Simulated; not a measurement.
# Se4SnCdCu2, BLYP with spin-orbit coupling: a self-consistent calculation at fixed positions

Program: an electronic-structure code (development build), plane waves with its own PAW datasets. The cell is strained, with displaced atoms. It was generated, and needn't be a real material.

## Input

Lengths are in Å, energies in eV and positions fractional. Keys for the starting density, mixing and convergence are left out.

```yaml
crystal:
  lattice:
    - [-0.074953, 5.672165, 0.099476]
    - [5.788147, -0.074953, -0.087518]
    - [2.942139, 2.701377, -5.658786]
  atoms:
    - { symbol: Se, position: [0.431386, 0.406129, 0.731961] }
    - { symbol: Se, position: [0.556176, 0.142151, 0.267174] }
    - { symbol: Se, position: [0.921341, 0.878401, 0.715993] }
    - { symbol: Se, position: [0.124066, 0.62352, 0.275207] }
    - { symbol: Sn, position: [0.547586, 0.557629, 0.955753] }
    - { symbol: Cd, position: [0.017517, 0.031936, 0.963219] }
    - { symbol: Cu, position: [0.777049, 0.263523, 0.467202] }
    - { symbol: Cu, position: [0.280064, 0.771763, 0.477862] }
kpoints:
  mp_grid: { grid: [4, 4, 3], shift: [0.5, 0.0, 0.0] }
magnetization:
  noncollinear: true
  spin_orbit: true
scf:
  occupations: { method: fermi_dirac }
hamiltonian:
  pseudopotentials: { kind: paw_fr }
  xc: blyp
basis:
  ecutwfc: 420
```

## Result

- Free energy: -49506.9091 eV per cell, -6188.3636 eV per atom (its zero depends on the PAW datasets)
- Energy extrapolated to zero smearing: -49506.9067 eV per cell
- Valence electrons: 136
- k-points at the start of the run: 24
- Spin: spinor wavefunctions, with every site's spin moment under 0.01 μB

Electrons near each atom are the smooth valence density's integral over a sphere (radii in Å: Se 1.40, Sn 1.40, Cd 1.40, Cu 1.40). The spheres may overlap, only waves up to 11 Å⁻¹ are summed, and the values aren't ionic charges.

| Atom | Electrons |
|---|---|
| Se 1 | 15.25 |
| Se 2 | 15.32 |
| Se 3 | 15.37 |
| Se 4 | 15.14 |
| Sn 5 | 12.58 |
| Cd 6 | 18.78 |
| Cu 7 | 18.52 |
| Cu 8 | 18.89 |

Long-wave Fourier components of the smooth valence density, as its integral over the cell times exp(-iG·r), in electrons:

| h k l | d, Å | Re | Im |
|---|---|---|---|
| 0 0 1 | 5.660 | -14.5 | 0.93 |
| 0 1 1 | 5.214 | 0.90 | -0.74 |
| 1 0 0 | 5.139 | 2.47 | -2.70 |
| 0 1 0 | 5.091 | 4.47 | 1.20 |
| 1 0 1 | 5.001 | 0.50 | 5.07 |
| 1 -1 0 | 4.101 | -5.59 | -7.69 |
| 1 1 1 | 3.998 | -6.50 | 6.41 |
| 1 -1 -1 | 3.395 | 53.1 | -54.0 |
| 1 1 0 | 3.271 | 55.1 | 24.9 |
| 1 1 2 | 3.260 | 48.1 | -41.8 |
| 1 -1 1 | 3.251 | 49.7 | 55.1 |
| 0 1 2 | 3.204 | 11.6 | 0.43 |
| 1 0 -1 | 3.192 | 8.85 | -1.73 |
| 0 1 -1 | 3.119 | 8.25 | -1.60 |

This state isn't known to be the ground state.
